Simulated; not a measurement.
# As4Ti4, a composed functional: a self-consistent calculation at fixed positions

Program: an electronic-structure code (development build), plane waves with its own PAW datasets. The cell matches entry 1528330 of the Crystallography Open Database, at 1.005 times its volume per atom.

## Input

Lengths are in Å, energies in eV and positions fractional. Keys for the starting density, mixing and convergence are left out.

```yaml
crystal:
  lattice:
    - [1.827939, 3.166081, 0.0]
    - [-1.827939, 3.166081, 0.0]
    - [0.0, 0.0, 12.319811]
  atoms:
    - { symbol: As, position: [0.0, 0.0, 0.0] }
    - { symbol: As, position: [0.0, 0.0, 0.5] }
    - { symbol: As, position: [0.3333, 0.3334, 0.75] }
    - { symbol: As, position: [0.6666, 0.6667, 0.25] }
    - { symbol: Ti, position: [0.3333, 0.3334, 0.125] }
    - { symbol: Ti, position: [0.6666, 0.6667, 0.625] }
    - { symbol: Ti, position: [0.3333, 0.3334, 0.375] }
    - { symbol: Ti, position: [0.6667, 0.6667, 0.875] }
kpoints:
  mp_grid: { grid: [4, 4, 1], shift: [0, 0, 0] }
magnetization:
  spin_polarized: false
scf:
  occupations: { method: fermi_dirac, width: 0.0155 }
hamiltonian:
  pseudopotentials: { kind: paw }
  xc:
    exchange: pbe
    correlation: pbe
    exx: { coeff: 0.358, omega: 0.202 }
basis:
  ecutwfc: 420
```

## Result

The hybrid ran on the mesh above. Its free energy and density were then corrected to a 6×6×2 mesh, by adding the change that a PBE run showed between the two meshes.

- Free energy: -29434.0253 eV per cell, -3679.2532 eV per atom (its zero depends on the PAW datasets)
- Valence electrons: 108
- k-points at the start of the run: 10
- Spin: not polarised

Electrons near each atom are the smooth valence density's integral over a sphere (radii in Å: As 1.40, Ti 1.40). The spheres may overlap, only waves up to 11 Å⁻¹ are summed, and the values aren't ionic charges.

| Atom | Electrons |
|---|---|
| As 1 | 14.40 |
| As 2 | 14.40 |
| As 3 | 14.37 |
| As 4 | 14.37 |
| Ti 5 | 10.83 |
| Ti 6 | 10.82 |
| Ti 7 | 10.82 |
| Ti 8 | 10.83 |

Long-wave Fourier components of the smooth valence density, as its integral over the cell times exp(-iG·r), in electrons:

| h k l | d, Å | Re | Im |
|---|---|---|---|
| 0 0 2 | 6.160 | -0.06 | 0.00 |
| 0 1 0 | 3.166 | -4.55 | 0.01 |
| 1 0 0 | 3.166 | -4.54 | -0.01 |
| 1 1 0 | 3.166 | -4.53 | 0.00 |
| 0 0 4 | 3.080 | 11.9 | 0.00 |
| 0 1 1 | 3.066 | -0.23 | 0.00 |
| 0 1 -1 | 3.066 | 0.23 | 0.00 |
| 1 0 1 | 3.066 | -0.23 | 0.00 |
| 1 0 -1 | 3.066 | 0.24 | 0.00 |
| 1 1 1 | 3.066 | 0.24 | 0.00 |
| 1 1 -1 | 3.066 | -0.24 | 0.00 |
| 0 1 2 | 2.816 | 28.9 | 0.00 |
| 0 1 -2 | 2.816 | 28.9 | 0.00 |
| 1 0 2 | 2.816 | 28.9 | 0.01 |

This state isn't known to be the ground state.
